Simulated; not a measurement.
# LaRbO2, r2SCAN: a self-consistent calculation at fixed positions

Program: an electronic-structure code (development build), plane waves with its own PAW datasets. The cell is strained, with displaced atoms. It was generated, and needn't be a real material.

## Input

Lengths are in Å, energies in eV and positions fractional. Keys for the starting density, mixing and convergence are left out.

```yaml
crystal:
  lattice:
    - [3.661837, -0.055743, -0.000247]
    - [-1.879194, 3.164969, -0.076459]
    - [0.031751, -2.246228, 6.305768]
  atoms:
    - { symbol: La, position: [0.482835, 0.990963, 0.490456] }
    - { symbol: Rb, position: [0.006309, 0.988737, 0.004446] }
    - { symbol: O, position: [0.185538, 0.400315, 0.660221] }
    - { symbol: O, position: [0.766581, 0.572643, 0.338498] }
kpoints:
  mp_grid: { grid: [6, 6, 3], shift: [0.0, 0.5, 0.0] }
magnetization:
  spin_polarized: false
scf:
  occupations: { method: methfessel_paxton, width: 0.0215 }
  lower_state_search: "off"
hamiltonian:
  pseudopotentials: { kind: paw }
  xc: r2scan
basis:
  ecutwfc: 500
```

## Result

- Free energy: -10685.1624 eV per cell, -2671.2906 eV per atom (its zero depends on the PAW datasets)
- Energy extrapolated to zero smearing: -10685.1624 eV per cell
- Valence electrons: 32
- k-points at the start of the run: 54
- Spin: not polarised

Electrons near each atom are the smooth valence density's integral over a sphere (radii in Å: La 1.40, Rb 1.40, O 0.95). The spheres may overlap, only waves up to 11 Å⁻¹ are summed, and the values aren't ionic charges.

| Atom | Electrons |
|---|---|
| La 1 | 8.53 |
| Rb 2 | 7.51 |
| O 3 | 5.73 |
| O 4 | 5.76 |

Long-wave Fourier components of the smooth valence density, as the integral over the cell of the density times exp(-iG·r), in electrons:

| h k l | d, Å | Re | Im |
|---|---|---|---|
| 0 0 1 | 6.249 | -7.43 | -0.71 |
| 1 -1 0 | 3.146 | 2.70 | -0.54 |
| 0 0 2 | 3.124 | 4.50 | 0.27 |
| 0 1 -1 | 3.115 | 0.20 | 0.46 |
| 1 0 0 | 3.064 | 2.43 | -0.27 |
| 1 -1 1 | 3.054 | -0.60 | -0.75 |
| 1 0 -1 | 2.983 | -0.52 | -1.14 |
| 0 1 0 | 2.929 | 0.17 | -0.15 |
| 0 1 -2 | 2.666 | 14.0 | 0.78 |
| 1 -1 -1 | 2.616 | 12.2 | 0.03 |
| 1 0 1 | 2.567 | 11.9 | 1.17 |
| 1 -1 2 | 2.465 | 6.03 | -0.56 |
| 1 0 -2 | 2.429 | 6.08 | 0.91 |
| 0 1 1 | 2.348 | 6.92 | 0.42 |

This state isn't known to be the ground state.
